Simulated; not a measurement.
# F8Zn2Lu2, PBE: a self-consistent calculation at fixed positions

Program: an electronic-structure code (development build), plane waves with its own PAW datasets. The cell is a known structure type with other elements put in, then strained and with its atoms displaced. It was generated, and needn't be a real material.

## Input

Lengths are in Å, energies in eV and positions fractional. Keys for the starting density, mixing and convergence are left out.

```yaml
crystal:
  lattice:
    - [-0.000444, 5.149116, -0.005779]
    - [5.176044, -0.000444, -0.009192]
    - [2.597634, 2.580518, -5.546692]
  atoms:
    - { symbol: F, position: [0.22907, 0.335104, 0.827935] }
    - { symbol: F, position: [0.070284, 0.188712, 0.334601] }
    - { symbol: F, position: [0.945365, 0.83467, 0.83101] }
    - { symbol: F, position: [0.599732, 0.437587, 0.339381] }
    - { symbol: F, position: [0.500963, 0.918202, 0.669214] }
    - { symbol: F, position: [0.687438, 0.05102, 0.170834] }
    - { symbol: F, position: [0.818654, 0.392573, 0.666992] }
    - { symbol: F, position: [0.15819, 0.772962, 0.158125] }
    - { symbol: Zn, position: [0.004738, 0.977675, 0.011978] }
    - { symbol: Zn, position: [0.744474, 0.247106, 0.503379] }
    - { symbol: Lu, position: [0.501376, 0.493392, 0.008835] }
    - { symbol: Lu, position: [0.241303, 0.748127, 0.510977] }
kpoints:
  mp_grid: { grid: [4, 4, 3], shift: [0.5, 0.0, 0.5] }
magnetization:
  spin_polarized: false
scf:
  occupations: { method: fermi_dirac }
  lower_state_search: "off"
hamiltonian:
  pseudopotentials: { kind: paw }
  xc: pbe
basis:
  ecutwfc: 420
```

## Result

- Free energy: -42573.3005 eV per cell, -3547.7750 eV per atom (its zero depends on the PAW datasets)
- Energy extrapolated to zero smearing: -42573.2056 eV per cell
- Valence electrons: 130
- k-points at the start of the run: 24
- Spin: not polarised

Electrons near each atom are the smooth valence density's integral over a sphere (radii in Å: F 0.96, Zn 1.40, Lu 1.40). The spheres may overlap, only waves up to 11 Å⁻¹ are summed, and the values aren't ionic charges.

| Atom | Electrons |
|---|---|
| F 1 | 6.76 |
| F 2 | 6.81 |
| F 3 | 6.80 |
| F 4 | 6.91 |
| F 5 | 6.79 |
| F 6 | 6.81 |
| F 7 | 6.82 |
| F 8 | 6.91 |
| Zn 9 | 14.29 |
| Zn 10 | 14.59 |
| Lu 11 | 22.74 |
| Lu 12 | 22.77 |

Long-wave Fourier components of the smooth valence density, as its integral over the cell times exp(-iG·r), in electrons:

| h k l | d, Å | Re | Im |
|---|---|---|---|
| 0 0 1 | 5.539 | -0.29 | 0.20 |
| 0 1 1 | 4.696 | -9.56 | -5.11 |
| 0 1 0 | 4.683 | -6.77 | 6.37 |
| 1 0 1 | 4.673 | -4.52 | 6.76 |
| 1 0 0 | 4.665 | -5.20 | -7.51 |
| 1 -1 0 | 3.651 | -2.21 | -3.76 |
| 1 1 1 | 3.650 | 0.95 | -0.09 |
| 1 1 2 | 3.054 | 51.0 | -3.55 |
| 1 -1 -1 | 3.050 | 53.0 | 2.19 |
| 1 -1 1 | 3.047 | 52.2 | -4.22 |
| 1 1 0 | 3.042 | 53.5 | 3.66 |
| 0 1 2 | 3.011 | 0.11 | 4.22 |
| 1 0 2 | 3.004 | -5.69 | -2.76 |
| 0 1 -1 | 3.001 | -0.92 | -0.06 |

This state isn't known to be the ground state.
